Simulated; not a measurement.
# Pr2S2, r2SCAN: a self-consistent calculation at fixed positions

Program: an electronic-structure code (development build), plane waves with its own PAW datasets. The cell is a known structure type with other elements put in, at an estimated volume. It was generated, and needn't be a real material.

## Input

Lengths are in Å, energies in eV and positions fractional. Keys for the starting density, mixing and convergence are left out.

```yaml
crystal:
  lattice:
    - [3.954418, 0.0, 0.0]
    - [0.0, 3.954418, 0.0]
    - [0.0, 0.0, 7.028839]
  atoms:
    - { symbol: Pr, position: [0.0, 0.5, 0.19] }
    - { symbol: Pr, position: [0.5, 0.0, 0.81] }
    - { symbol: S, position: [0.0, 0.5, 0.69] }
    - { symbol: S, position: [0.5, 0.0, 0.31] }
kpoints:
  mp_grid: { grid: [5, 5, 3], shift: [0.0, 0.0, 0.0] }
magnetization:
  spin_polarized: false
scf:
  occupations: { method: fermi_dirac }
  lower_state_search: standard
hamiltonian:
  pseudopotentials: { kind: paw }
  xc: r2scan
basis:
  ecutwfc: 500
```

## Result

- Free energy: -15713.9584 eV per cell, -3928.4896 eV per atom (its zero depends on the PAW datasets)
- Energy extrapolated to zero smearing: -15713.6648 eV per cell
- Valence electrons: 38
- k-points at the start of the run: 38 (the crystal's symmetry wasn't imposed)
- Spin: not polarised

Electrons near each atom are the smooth valence density's integral over a sphere (radii in Å: Pr 1.40, S 1.32). The spheres may overlap, only waves up to 11 Å⁻¹ are summed, and the values aren't ionic charges.

| Atom | Electrons |
|---|---|
| Pr 1 | 10.35 |
| Pr 2 | 10.35 |
| S 3 | 5.33 |
| S 4 | 5.33 |

Long-wave Fourier components of the smooth valence density, as the integral over the cell of the density times exp(-iG·r), in electrons:

| h k l | d, Å | Re | Im |
|---|---|---|---|
| 0 0 1 | 7.029 | 4.14 | 0.00 |
| 0 0 2 | 3.514 | -14.8 | 0.00 |
| 0 1 1 | 3.446 | 0.00 | 6.19 |
| 0 1 -1 | 3.446 | 0.00 | -6.19 |
| 1 0 1 | 3.446 | 0.00 | -6.19 |
| 1 0 -1 | 3.446 | 0.00 | 6.19 |
| 1 1 0 | 2.796 | -14.5 | 0.00 |
| 1 -1 0 | 2.796 | -14.5 | 0.00 |
| 0 1 2 | 2.627 | 0.00 | 9.04 |
| 0 1 -2 | 2.627 | 0.00 | -9.04 |
| 1 0 2 | 2.627 | 0.00 | -9.04 |
| 1 0 -2 | 2.627 | 0.00 | 9.04 |
| 1 1 1 | 2.598 | -1.83 | 0.00 |
| 1 1 -1 | 2.598 | -1.83 | 0.00 |

This state isn't known to be the ground state. Spin polarisation was switched off, and a magnetic state may lie much lower.
